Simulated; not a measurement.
# Pr2Lu2Se6, PBE +U: a self-consistent calculation at fixed positions

Program: an electronic-structure code (development build), plane waves with its own PAW datasets. The cell matches entry 4338939 of the Crystallography Open Database, at 1.009 times its volume per atom.

## Input

Lengths are in Å, energies in eV and positions fractional. Keys for the starting density, mixing and convergence are left out.

```yaml
crystal:
  lattice:
    - [2.00852234, 6.51721669, 0.0]
    - [2.00852234, -6.51721669, 0.0]
    - [0.0, 0.0, -9.894174]
  atoms:
    - { symbol: Pr, position: [0.74823, 0.25177, 0.75], spin: 0.29 }
    - { symbol: Pr, position: [0.25177, 0.74823, 0.25], spin: -0.29 }
    - { symbol: Lu, position: [0.0, 0.0, 0.0] }
    - { symbol: Lu, position: [0.0, 0.0, 0.5] }
    - { symbol: Se, position: [0.35622, 0.64378, 0.93766] }
    - { symbol: Se, position: [0.64378, 0.35622, 0.43766] }
    - { symbol: Se, position: [0.64378, 0.35622, 0.06234] }
    - { symbol: Se, position: [0.35622, 0.64378, 0.56234] }
    - { symbol: Se, position: [0.08646, 0.91354, 0.75] }
    - { symbol: Se, position: [0.91354, 0.08646, 0.25] }
kpoints:
  mp_grid: { grid: [5, 5, 2], shift: [0.5, 0.5, 0.0] }
magnetization:
  spin_polarized: true
scf:
  occupations: { method: fermi_dirac }
  lower_state_search: "off"
hamiltonian:
  pseudopotentials: { kind: paw }
  xc: pbe
  hubbard:
    projectors: all-electron-ortho-atomic
    sites: [{ species: Pr, l: f, u: 3.72, j: 0.99 }]
basis:
  ecutwfc: 420
```

## Result

- Free energy: -76167.2150 eV per cell, -7616.7215 eV per atom (its zero depends on the PAW datasets)
- Valence electrons: 172
- Spin: collinear
- Total spin moment of the cell: about 0.0 μB

Electrons near each atom are the smooth valence density's integral over a sphere (radii in Å: Pr 1.40, Lu 1.40, Se 1.40). The spheres may overlap, only waves up to 11 Å⁻¹ are summed, and the values aren't ionic charges. The spin moments are the program's own, from other spheres that don't overlap.

| Atom | Electrons | Spin moment, μB |
|---|---|---|
| Pr 1 | 10.29 | -0.01 |
| Pr 2 | 10.29 | 0.01 |
| Lu 3 | 22.85 | 0.00 |
| Lu 4 | 22.85 | 0.00 |
| Se 5 | 15.10 | 0.00 |
| Se 6 | 15.10 | 0.00 |
| Se 7 | 15.10 | 0.00 |
| Se 8 | 15.10 | 0.00 |
| Se 9 | 15.20 | 0.00 |
| Se 10 | 15.20 | 0.00 |

Long-wave Fourier components of the smooth valence density, as its integral over the cell times exp(-iG·r), in electrons:

| h k l | d, Å | Re | Im |
|---|---|---|---|
| 1 -1 0 | 6.517 | 24.2 | 0.00 |
| 1 -1 1 | 5.443 | 4.51 | 0.00 |
| 1 -1 -1 | 5.443 | -4.51 | 0.00 |
| 0 0 2 | 4.947 | 35.6 | 0.00 |
| 1 -1 2 | 3.940 | 34.0 | 0.00 |
| 1 -1 -2 | 3.940 | 34.0 | 0.00 |
| 0 1 0 | 3.839 | 28.8 | 0.00 |
| 1 0 0 | 3.839 | 28.8 | 0.00 |
| 0 1 1 | 3.579 | -13.3 | 0.00 |
| 0 1 -1 | 3.579 | 13.3 | 0.00 |
| 1 0 1 | 3.579 | 13.3 | 0.00 |
| 1 0 -1 | 3.579 | -13.3 | 0.00 |
| 2 -2 0 | 3.259 | -5.77 | 0.00 |
| 2 -2 1 | 3.095 | 25.6 | 0.00 |

This state isn't known to be the ground state. An open f shell has many self-consistent states, and a run often ends in a higher one.
